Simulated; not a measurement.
# Mo6Se8, r2SCAN: a self-consistent calculation at fixed positions

Program: an electronic-structure code (development build), plane waves with its own PAW datasets. The cell matches entry 1539630 of the Crystallography Open Database, at 1.048 times its volume per atom.

## Input

Lengths are in Å, energies in eV and positions fractional. Keys for the starting density, mixing and convergence are left out.

```yaml
crystal:
  lattice:
    - [4.847781, 2.798864, 3.795612]
    - [-4.847781, 2.798864, 3.795612]
    - [0.0, -5.597737, 3.795612]
  atoms:
    - { symbol: Mo, position: [0.223, 0.4129, 0.5461] }
    - { symbol: Mo, position: [0.5461, 0.223, 0.4129] }
    - { symbol: Mo, position: [0.4129, 0.5461, 0.223] }
    - { symbol: Mo, position: [0.777, 0.5871, 0.4539] }
    - { symbol: Mo, position: [0.4539, 0.777, 0.5871] }
    - { symbol: Mo, position: [0.5871, 0.4539, 0.777] }
    - { symbol: Se, position: [0.3792, 0.1274, 0.7447] }
    - { symbol: Se, position: [0.7447, 0.3792, 0.1274] }
    - { symbol: Se, position: [0.1274, 0.7447, 0.3792] }
    - { symbol: Se, position: [0.6208, 0.8726, 0.2553] }
    - { symbol: Se, position: [0.2553, 0.6208, 0.8726] }
    - { symbol: Se, position: [0.8726, 0.2553, 0.6208] }
    - { symbol: Se, position: [0.2137, 0.2137, 0.2137] }
    - { symbol: Se, position: [0.7863, 0.7863, 0.7863] }
kpoints:
  mp_grid: { grid: [3, 3, 3], shift: [0.0, 0.0, 0.0] }
magnetization:
  spin_polarized: false
scf:
  occupations: { method: gaussian, width: 0.0104 }
  lower_state_search: "off"
hamiltonian:
  pseudopotentials: { kind: paw }
  xc: r2scan
basis:
  ecutwfc: 500
```

## Result

- Free energy: -73638.7354 eV per cell, -5259.9097 eV per atom (its zero depends on the PAW datasets)
- Energy extrapolated to zero smearing: -73638.7343 eV per cell
- Valence electrons: 212
- k-points at the start of the run: 6
- Spin: not polarised

Electrons near each atom are the smooth valence density's integral over a sphere (radii in Å: Mo 1.40, Se 1.40). The spheres may overlap, only waves up to 11 Å⁻¹ are summed, and the values aren't ionic charges.

| Atom | Electrons |
|---|---|
| Mo 1 | 12.75 |
| Mo 2 | 12.75 |
| Mo 3 | 12.75 |
| Mo 4 | 12.75 |
| Mo 5 | 12.75 |
| Mo 6 | 12.75 |
| Se 7 | 15.16 |
| Se 8 | 15.16 |
| Se 9 | 15.16 |
| Se 10 | 15.16 |
| Se 11 | 15.16 |
| Se 12 | 15.16 |
| Se 13 | 15.07 |
| Se 14 | 15.07 |

Long-wave Fourier components of the smooth valence density, as its integral over the cell times exp(-iG·r), in electrons:

| h k l | d, Å | Re | Im |
|---|---|---|---|
| 0 0 1 | 6.758 | -35.4 | 0.00 |
| 1 0 0 | 6.758 | -35.4 | 0.00 |
| 0 1 0 | 6.758 | -35.4 | 0.00 |
| 0 1 -1 | 4.848 | 1.94 | 0.00 |
| 1 0 -1 | 4.848 | 1.94 | 0.00 |
| 1 -1 0 | 4.848 | 1.94 | 0.00 |
| 1 0 1 | 4.712 | -3.90 | 0.00 |
| 0 1 1 | 4.712 | -3.90 | 0.00 |
| 1 1 0 | 4.712 | -3.90 | 0.00 |
| 1 1 -1 | 3.939 | 10.0 | 0.00 |
| 1 -1 1 | 3.939 | 10.0 | 0.00 |
| 1 -1 -1 | 3.939 | 10.0 | 0.00 |
| 1 1 1 | 3.796 | 6.89 | 0.00 |
| 0 0 2 | 3.379 | -37.6 | 0.00 |

This state isn't known to be the ground state.
